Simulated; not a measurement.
# F2Br2O2, PBE with spin-orbit coupling: a self-consistent calculation at fixed positions

Program: an electronic-structure code (development build), plane waves with its own PAW datasets. The cell is a known structure type with other elements put in, at an estimated volume. It was generated, and needn't be a real material.

## Input

Lengths are in Å, energies in eV and positions fractional. Keys for the starting density, mixing and convergence are left out.

```yaml
crystal:
  lattice:
    - [3.556093, 0.0, 0.0]
    - [0.0, 3.556093, 0.0]
    - [0.0, 0.0, 6.826412]
  atoms:
    - { symbol: F, position: [0.0, 0.5, 0.1789] }
    - { symbol: F, position: [0.5, 0.0, 0.8211] }
    - { symbol: Br, position: [0.0, 0.5, 0.6183] }
    - { symbol: Br, position: [0.5, 0.0, 0.3817] }
    - { symbol: O, position: [0.0, 0.0, 0.0] }
    - { symbol: O, position: [0.5, 0.5, 0.0] }
kpoints:
  mp_grid: { grid: [5, 5, 3], shift: [0.0, 0.0, 0.0] }
magnetization:
  noncollinear: true
  spin_orbit: true
scf:
  occupations: { method: fermi_dirac }
hamiltonian:
  pseudopotentials: { kind: paw_fr }
  xc: pbe
basis:
  ecutwfc: 420
```

## Result

- Free energy: -8299.8487 eV per cell, -1383.3081 eV per atom (its zero depends on the PAW datasets)
- Energy extrapolated to zero smearing: -8299.6567 eV per cell
- Valence electrons: 40
- k-points at the start of the run: 12
- Spin: spinor wavefunctions, with every site's spin moment under 0.01 μB

Electrons near each atom are the smooth valence density's integral over a sphere (radii in Å: F 0.96, Br 1.40, O 0.95). The spheres may overlap, only waves up to 11 Å⁻¹ are summed, and the values aren't ionic charges.

| Atom | Electrons |
|---|---|
| F 1 | 6.45 |
| F 2 | 6.45 |
| Br 3 | 5.69 |
| Br 4 | 5.69 |
| O 5 | 5.05 |
| O 6 | 5.05 |

Long-wave Fourier components of the smooth valence density, as its integral over the cell times exp(-iG·r), in electrons:

| h k l | d, Å | Re | Im |
|---|---|---|---|
| 0 0 1 | 6.826 | 8.48 | 0.00 |
| 0 0 2 | 3.413 | 2.53 | 0.00 |
| 0 1 1 | 3.154 | 0.00 | 5.95 |
| 0 1 -1 | 3.154 | 0.00 | -5.95 |
| 1 0 1 | 3.154 | 0.00 | -5.95 |
| 1 0 -1 | 3.154 | 0.00 | 5.95 |
| 1 1 0 | 2.514 | -5.96 | 0.00 |
| 1 -1 0 | 2.514 | -5.96 | 0.00 |
| 0 1 2 | 2.462 | 0.00 | 10.8 |
| 0 1 -2 | 2.462 | 0.00 | -10.8 |
| 1 0 2 | 2.462 | 0.00 | -10.8 |
| 1 0 -2 | 2.462 | 0.00 | 10.8 |
| 1 1 1 | 2.360 | 5.18 | 0.00 |
| 1 1 -1 | 2.360 | 5.18 | 0.00 |

A later search on this cell and these settings reached a state 341 meV per atom lower, so the state above isn't the ground state.
